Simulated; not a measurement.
# Se2Ti, PBE0: a self-consistent calculation at fixed positions

Program: an electronic-structure code (development build), plane waves with its own PAW datasets. The cell matches entry 1537860 of the Crystallography Open Database, at 1.033 times its volume per atom.

## Input

Lengths are in Å, energies in eV and positions fractional. Keys for the starting density, mixing and convergence are left out.

```yaml
crystal:
  lattice:
    - [3.58643551, 0.0, 0.0]
    - [-1.79321775, 3.10594615, 0.0]
    - [0.0, 0.0, 6.06297637]
  atoms:
    - { symbol: Se, position: [0.3333, 0.6667, 0.25] }
    - { symbol: Se, position: [0.6667, 0.3333, 0.75] }
    - { symbol: Ti, position: [0.0, 0.0, 0.0], spin: 1.0 }
kpoints:
  mp_grid: { grid: [4, 4, 2], shift: [0, 0, 0] }
magnetization:
  spin_polarized: true
scf:
  occupations: { method: fermi_dirac }
hamiltonian:
  pseudopotentials: { kind: paw }
  xc: pbe0
basis:
  ecutwfc: 420
```

## Result

The hybrid ran on the mesh above. Its free energy and density were then corrected to a 6×6×3 mesh, by adding the change that a PBE run showed between the two meshes.

- Free energy: -13443.8151 eV per cell, -4481.2717 eV per atom (its zero depends on the PAW datasets)
- Valence electrons: 44
- k-points at the start of the run: 14
- Spin: collinear, with every site's spin moment under 0.01 μB

Electrons near each atom are the smooth valence density's integral over a sphere (radii in Å: Se 1.40, Ti 1.40). The spheres may overlap, only waves up to 11 Å⁻¹ are summed, and the values aren't ionic charges.

| Atom | Electrons |
|---|---|
| Se 1 | 15.11 |
| Se 2 | 15.11 |
| Ti 3 | 10.84 |

Long-wave Fourier components of the smooth valence density, as its integral over the cell times exp(-iG·r), in electrons:

| h k l | d, Å | Re | Im |
|---|---|---|---|
| 0 0 1 | 6.063 | 10.2 | 0.00 |
| 0 1 0 | 3.106 | -3.82 | 0.00 |
| 1 0 0 | 3.106 | -3.82 | 0.00 |
| 1 -1 0 | 3.106 | -3.84 | 0.00 |
| 0 0 2 | 3.031 | -14.7 | 0.00 |
| 0 1 1 | 2.764 | 24.5 | 0.00 |
| 0 1 -1 | 2.764 | -11.2 | 0.00 |
| 1 0 1 | 2.764 | -11.2 | 0.00 |
| 1 0 -1 | 2.764 | 24.5 | 0.00 |
| 1 -1 1 | 2.764 | 24.5 | 0.00 |
| 1 -1 -1 | 2.764 | -11.2 | 0.00 |
| 0 1 2 | 2.169 | 13.7 | 0.00 |
| 0 1 -2 | 2.169 | 13.5 | 0.00 |
| 1 0 2 | 2.169 | 13.5 | 0.00 |

This state isn't known to be the ground state.
